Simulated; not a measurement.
# MoI4, r2SCAN: a self-consistent calculation at fixed positions

Program: an electronic-structure code (development build), plane waves with its own PAW datasets. The system is an isolated atom, molecule or cluster in a periodic box.

## Input

Lengths are in Å, energies in eV and positions fractional. Keys for the starting density, mixing and convergence are left out.

```yaml
crystal:
  lattice:
    - [16.226248, 0.0, 0.0]
    - [0.0, 16.226248, 0.0]
    - [0.0, 0.0, 16.226248]
  atoms:
    - { symbol: Mo, position: [0.5, 0.5, 0.5] }
    - { symbol: I, position: [0.679915669, 0.5, 0.5] }
    - { symbol: I, position: [0.5, 0.679915669, 0.5] }
    - { symbol: I, position: [0.320084331, 0.5, 0.5] }
    - { symbol: I, position: [0.5, 0.320084331, 0.5] }
kpoints:
  mp_grid: { grid: [1, 1, 1], shift: [0.0, 0.0, 0.0] }
magnetization:
  spin_polarized: false
scf:
  occupations: { method: gaussian, width: 0.0432 }
  lower_state_search: "off"
hamiltonian:
  pseudopotentials: { kind: paw }
  xc: r2scan
basis:
  ecutwfc: 500
```

## Result

- Free energy: -35076.5621 eV per cell, -7015.3124 eV per atom (its zero depends on the PAW datasets)
- Energy extrapolated to zero smearing: -35076.5621 eV per cell
- Valence electrons: 82
- k-points at the start of the run: 1
- Spin: not polarised

Electrons near each atom are the smooth valence density's integral over a sphere (radii in Å: Mo 1.40, I 1.40). The spheres may overlap, only waves up to 11 Å⁻¹ are summed, and the values aren't ionic charges.

| Atom | Electrons |
|---|---|
| Mo 1 | 11.91 |
| I 2 | 15.00 |
| I 3 | 15.00 |
| I 4 | 15.00 |
| I 5 | 15.00 |

Long-wave Fourier components of the smooth valence density, as its integral over the cell times exp(-iG·r), in electrons:

| h k l | d, Å | Re | Im |
|---|---|---|---|
| 0 0 1 | 16.226 | -80.1 | 0.00 |
| 0 1 0 | 16.226 | -61.1 | 0.00 |
| 1 0 0 | 16.226 | -61.1 | 0.00 |
| 0 1 1 | 11.474 | 59.7 | 0.00 |
| 0 1 -1 | 11.474 | 59.7 | 0.00 |
| 1 0 1 | 11.474 | 59.7 | 0.00 |
| 1 0 -1 | 11.474 | 59.7 | 0.00 |
| 1 1 0 | 11.474 | 41.1 | 0.00 |
| 1 -1 0 | 11.474 | 41.1 | 0.00 |
| 1 1 1 | 9.368 | -40.1 | 0.00 |
| 1 1 -1 | 9.368 | -40.1 | 0.00 |
| 1 -1 1 | 9.368 | -40.1 | 0.00 |
| 1 -1 -1 | 9.368 | -40.1 | 0.00 |
| 0 0 2 | 8.113 | 75.1 | 0.00 |

This state isn't known to be the ground state.
